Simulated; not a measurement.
# Cu3Zn2Sn2S8, PBE +U: a self-consistent calculation at fixed positions

Program: an electronic-structure code (development build), plane waves with its own PAW datasets. The cell is a crystal's, with a point defect. It was generated, and needn't be a real material.

## Input

Lengths are in Å, energies in eV and positions fractional. Keys for the starting density, mixing and convergence are left out.

```yaml
crystal:
  lattice:
    - [-3.02479, 2.854721, 5.538173]
    - [5.339312, -0.152409, -0.279413]
    - [2.719973, 7.840455, -5.328364]
  atoms:
    - { symbol: Cu, position: [0.480175, 0.970934, 0.495414], spin: 1.0 }
    - { symbol: Cu, position: [0.099898, 0.245547, 0.617849], spin: 1.0 }
    - { symbol: Cu, position: [0.636481, 0.26525, 0.108293], spin: -1.0 }
    - { symbol: Zn, position: [0.365515, 0.755677, 0.853376], spin: 0.0 }
    - { symbol: Zn, position: [0.877726, 0.711914, 0.359168], spin: 0.0 }
    - { symbol: Sn, position: [0.201672, 0.462833, 0.263674], spin: 0.0 }
    - { symbol: Sn, position: [0.770336, 0.521484, 0.752776], spin: 0.0 }
    - { symbol: S, position: [0.317322, 0.891891, 0.071263], spin: 0.0 }
    - { symbol: S, position: [0.810715, 0.876981, 0.555688], spin: 0.0 }
    - { symbol: S, position: [0.427744, 0.115536, 0.691524], spin: 0.0 }
    - { symbol: S, position: [0.939894, 0.136871, 0.168568], spin: 0.0 }
    - { symbol: S, position: [0.055885, 0.379412, 0.796164], spin: 0.0 }
    - { symbol: S, position: [0.559987, 0.373411, 0.316528], spin: 0.0 }
    - { symbol: S, position: [0.159167, 0.602477, 0.426641], spin: 0.0 }
    - { symbol: S, position: [0.679782, 0.621786, 0.942538], spin: 0.0 }
kpoints:
  mp_grid: { grid: [3, 4, 2], shift: [0.5, 0.0, 0.5] }
magnetization:
  spin_polarized: true
scf:
  occupations: { method: cold, width: 0.0494 }
  lower_state_search: "off"
hamiltonian:
  pseudopotentials: { kind: paw }
  xc: pbe
  hubbard:
    projectors: all-electron-ortho-atomic
    sites: [{ species: Cu, l: d, u_eff: 2.38 }]
basis:
  ecutwfc: 420
```

## Result

- Free energy: -45779.5471 eV per cell, -3051.9698 eV per atom (its zero depends on the PAW datasets)
- Energy extrapolated to zero smearing: -45779.5473 eV per cell
- Valence electrons: 157
- k-points at the start of the run: 12
- Spin: collinear
- Total spin moment of the cell: about -0.3 μB

Electrons near each atom are the smooth valence density's integral over a sphere (radii in Å: Cu 1.40, Zn 1.40, Sn 1.40, S 1.32). The spheres may overlap, only waves up to 11 Å⁻¹ are summed, and the values aren't ionic charges. The spin moments are the program's own, from other spheres that don't overlap.

| Atom | Electrons | Spin moment, μB |
|---|---|---|
| Cu 1 | 18.64 | 0.00 |
| Cu 2 | 18.97 | 0.01 |
| Cu 3 | 18.91 | -0.09 |
| Zn 4 | 11.66 | 0.00 |
| Zn 5 | 11.64 | 0.00 |
| Sn 6 | 12.91 | 0.00 |
| Sn 7 | 12.55 | 0.00 |
| S 8 | 5.37 | -0.04 |
| S 9 | 5.59 | 0.00 |
| S 10 | 5.59 | 0.00 |
| S 11 | 5.63 | -0.01 |
| S 12 | 5.51 | -0.01 |
| S 13 | 5.50 | -0.01 |
| S 14 | 5.87 | 0.00 |
| S 15 | 5.48 | -0.04 |

Long-wave Fourier components of the smooth valence density, as its integral over the cell times exp(-iG·r), in electrons:

| h k l | d, Å | Re | Im |
|---|---|---|---|
| 0 0 1 | 9.414 | -18.7 | 0.19 |
| 1 0 0 | 6.007 | -8.57 | 0.79 |
| 1 0 -1 | 5.322 | -16.7 | 7.54 |
| 1 -1 -1 | 4.960 | -0.20 | -17.7 |
| 1 -1 0 | 4.857 | -22.1 | -0.43 |
| 1 0 1 | 4.840 | -6.51 | 15.2 |
| 0 0 2 | 4.707 | -4.22 | -11.4 |
| 0 1 0 | 4.569 | -7.59 | -12.5 |
| 0 1 1 | 4.479 | -17.9 | -0.51 |
| 1 -1 -2 | 4.034 | -17.1 | 2.19 |
| 1 0 -2 | 3.908 | -24.2 | 4.57 |
| 1 -1 1 | 3.871 | -14.7 | -6.19 |
| 0 1 -1 | 3.820 | -11.2 | -6.28 |
| 0 1 2 | 3.668 | -14.7 | -8.44 |

This state isn't known to be the ground state.
